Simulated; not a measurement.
# Co2, PBE: a self-consistent calculation at fixed positions

Program: an electronic-structure code (development build), plane waves with its own PAW datasets. The cell is a known structure type with other elements put in, at an estimated volume. It was generated, and needn't be a real material.

## Input

Lengths are in Å, energies in eV and positions fractional. Keys for the starting density, mixing and convergence are left out.

```yaml
crystal:
  lattice:
    - [2.56988048, -0.09170409, 0.08923296]
    - [-1.42614794, 2.28921006, 0.04273797]
    - [-0.09044654, -0.12893752, 4.08065231]
  atoms:
    - { symbol: Co, position: [0.351174549, 0.661683662, 0.249868164], spin: 1.79, spin_axis: [0.0, 0.0, 1.0] }
    - { symbol: Co, position: [0.645550539, 0.288474659, 0.735681324], spin: 1.79, spin_axis: [0.86603, 0.0, -0.5] }
kpoints:
  mp_grid: { grid: [8, 8, 5], shift: [0.5, 0.5, 0.5] }
magnetization:
  noncollinear: true
  spin_orbit: false
scf:
  occupations: { method: fermi_dirac, width: 0.0373 }
hamiltonian:
  pseudopotentials: { kind: paw }
  xc: pbe
basis:
  ecutwfc: 420
```

## Result

The moments were held by a constraint that the input above leaves out: spin_locking {"lock_directions": true}.

- Free energy: -10251.7436 eV per cell, -5125.8718 eV per atom (its zero depends on the PAW datasets)
- Energy extrapolated to zero smearing: -10251.7331 eV per cell
- Valence electrons: 34
- k-points at the start of the run: 160
- Spin: spinor wavefunctions
- Total spin moment of the cell: about (1.2, 0.0, 0.7) μB

Electrons near each atom are the smooth valence density's integral over a sphere (radii in Å: Co 1.39). The spheres may overlap, only waves up to 11 Å⁻¹ are summed, and the values aren't ionic charges. The spin moments are the program's own, under a smooth weight round each atom that overlaps its neighbours', so an atom can show some of a neighbour's spin and they needn't add up to the total.

| Atom | Electrons | Spin moment (x, y, z), μB |
|---|---|---|
| Co 1 | 16.84 | 0.00, 0.00, 1.42 |
| Co 2 | 16.84 | 1.23, 0.00, -0.71 |

Long-wave Fourier components of the smooth valence density, as its integral over the cell times exp(-iG·r), in electrons:

| h k l | d, Å | Re | Im |
|---|---|---|---|
| 0 0 1 | 4.083 | -1.28 | -0.06 |
| 1 -1 0 | 2.322 | -10.7 | 1.57 |
| 0 1 0 | 2.239 | -7.98 | -1.26 |
| 1 0 0 | 2.135 | -12.1 | -0.12 |
| 0 0 2 | 2.042 | -19.2 | -1.75 |
| 1 -1 1 | 2.025 | 17.0 | -1.72 |
| 1 -1 -1 | 2.012 | -15.8 | 3.06 |
| 0 1 1 | 1.972 | 17.3 | 3.54 |
| 0 1 -1 | 1.955 | -16.7 | -1.87 |
| 1 0 1 | 1.905 | -14.0 | -0.78 |
| 1 0 -1 | 1.879 | 14.8 | -0.52 |
| 1 -1 2 | 1.539 | 6.18 | -0.34 |
| 1 -1 -2 | 1.527 | 8.13 | -1.96 |
| 0 1 2 | 1.516 | 4.25 | 1.07 |
